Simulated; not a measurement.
# Ir3ScB2Ca2H2Cl2, r2SCAN: a self-consistent calculation at fixed positions

Program: an electronic-structure code (development build), plane waves with its own PAW datasets. The cell is a stack of two films. It was generated, and needn't be a real material.

## Input

Lengths are in Å, energies in eV and positions fractional. Keys for the starting density, mixing and convergence are left out.

```yaml
crystal:
  lattice:
    - [3.360023, 0.025426, -0.042324]
    - [0.033201, 4.350649, -0.001498]
    - [-0.144287, -0.00391, 11.951481]
  atoms:
    - { symbol: Ir, position: [0.444911, 0.245511, 0.066672] }
    - { symbol: Ir, position: [0.455426, 0.998992, 0.25881] }
    - { symbol: Ir, position: [0.46231, 0.510819, 0.259437] }
    - { symbol: Sc, position: [0.970259, 0.756472, 0.06619] }
    - { symbol: B, position: [0.953315, 0.74793, 0.320884] }
    - { symbol: B, position: [0.972731, 0.255843, 0.196106] }
    - { symbol: Ca, position: [0.019863, 0.834549, 0.780049] }
    - { symbol: Ca, position: [0.529806, 0.340094, 0.628462] }
    - { symbol: H, position: [0.017939, 0.32486, 0.704079] }
    - { symbol: H, position: [0.532922, 0.811821, 0.701218] }
    - { symbol: Cl, position: [0.020908, 0.838811, 0.541697] }
    - { symbol: Cl, position: [0.538103, 0.326217, 0.872448] }
kpoints:
  mp_grid: { grid: [5, 4, 2], shift: [0.0, 0.5, 0.0] }
magnetization:
  spin_polarized: false
scf:
  occupations: { method: fermi_dirac }
  lower_state_search: "off"
hamiltonian:
  pseudopotentials: { kind: paw }
  xc: r2scan
basis:
  ecutwfc: 500
```

## Result

- Free energy: -44144.4196 eV per cell, -3678.7016 eV per atom (its zero depends on the PAW datasets)
- Energy extrapolated to zero smearing: -44144.3671 eV per cell
- Valence electrons: 104
- k-points at the start of the run: 20
- Spin: not polarised

Electrons near each atom are the smooth valence density's integral over a sphere (radii in Å: Ir 1.40, Sc 1.40, B 1.15, Ca 1.40, H 0.66, Cl 1.28). The spheres may overlap, only waves up to 11 Å⁻¹ are summed, and the values aren't ionic charges.

| Atom | Electrons |
|---|---|
| Ir 1 | 16.39 |
| Ir 2 | 17.33 |
| Ir 3 | 17.34 |
| Sc 4 | 9.68 |
| B 5 | 3.09 |
| B 6 | 3.36 |
| Ca 7 | 8.67 |
| Ca 8 | 8.64 |
| H 9 | 0.78 |
| H 10 | 0.77 |
| Cl 11 | 6.28 |
| Cl 12 | 6.36 |

Long-wave Fourier components of the smooth valence density, as its integral over the cell times exp(-iG·r), in electrons:

| h k l | d, Å | Re | Im |
|---|---|---|---|
| 0 0 1 | 11.949 | 15.2 | -24.3 |
| 0 0 2 | 5.974 | -21.3 | -17.5 |
| 0 1 0 | 4.350 | 0.80 | -4.00 |
| 0 1 -1 | 4.088 | 0.72 | -7.34 |
| 0 1 1 | 4.087 | -0.94 | -8.19 |
| 0 0 3 | 3.983 | 6.95 | 10.5 |
| 0 1 -2 | 3.517 | 7.03 | -6.04 |
| 0 1 2 | 3.516 | -7.42 | -4.09 |
| 1 0 0 | 3.359 | -21.6 | -6.56 |
| 1 0 -1 | 3.255 | 3.13 | -21.1 |
| 1 0 1 | 3.213 | -9.66 | 17.3 |
| 0 0 4 | 2.987 | 15.0 | -26.0 |
| 1 0 -2 | 2.959 | 14.0 | 0.45 |
| 0 1 -3 | 2.938 | -6.97 | -0.08 |

This state isn't known to be the ground state.
